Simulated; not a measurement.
# SeZn, PBE: a self-consistent calculation at fixed positions

Program: an electronic-structure code (development build), plane waves with its own PAW datasets. The system is an isolated atom, molecule or cluster in a periodic box.

## Input

Lengths are in Å, energies in eV and positions fractional. Keys for the starting density, mixing and convergence are left out.

```yaml
crystal:
  lattice:
    - [11.081927, 0.0, 0.0]
    - [0.0, 7.341751, 0.0]
    - [0.0, 0.0, 11.593846]
  atoms:
    - { symbol: Se, position: [0.74512, 0.449283, 0.786452] }
    - { symbol: Zn, position: [0.867544, 0.56323, 0.004784] }
kpoints:
  mp_grid: { grid: [1, 1, 1], shift: [0.0, 0.0, 0.0] }
magnetization:
  spin_polarized: false
scf:
  occupations: { method: fermi_dirac }
  lower_state_search: "off"
hamiltonian:
  pseudopotentials: { kind: paw }
  xc: pbe
basis:
  ecutwfc: 420
```

## Result

- Free energy: -8784.7255 eV per cell, -4392.3628 eV per atom (its zero depends on the PAW datasets)
- Energy extrapolated to zero smearing: -8784.5584 eV per cell
- Valence electrons: 28
- k-points at the start of the run: 1
- Spin: not polarised

Electrons near each atom are the smooth valence density's integral over a sphere (radii in Å: Se 1.40, Zn 1.40). The spheres may overlap, only waves up to 11 Å⁻¹ are summed, and the values aren't ionic charges.

| Atom | Electrons |
|---|---|
| Se 1 | 14.55 |
| Zn 2 | 10.72 |

Long-wave Fourier components of the smooth valence density, as its integral over the cell times exp(-iG·r), in electrons:

| h k l | d, Å | Re | Im |
|---|---|---|---|
| 0 0 1 | 11.594 | 15.0 | 15.0 |
| 1 0 0 | 11.082 | 7.21 | 24.1 |
| 1 0 1 | 8.011 | -7.18 | 11.0 |
| 1 0 -1 | 8.011 | 21.8 | 12.3 |
| 0 1 0 | 7.342 | -24.3 | -0.42 |
| 0 1 1 | 6.203 | -8.47 | -10.0 |
| 0 1 -1 | 6.203 | -17.5 | 16.2 |
| 1 1 0 | 6.120 | -4.76 | -18.1 |
| 1 -1 0 | 6.120 | -7.67 | -23.9 |
| 0 0 2 | 5.797 | -2.28 | 5.77 |
| 2 0 0 | 5.541 | -15.0 | 9.59 |
| 1 1 1 | 5.413 | 4.43 | -2.49 |
| 1 1 -1 | 5.413 | -21.0 | -12.3 |
| 1 -1 1 | 5.413 | 8.37 | -16.6 |

This state isn't known to be the ground state.
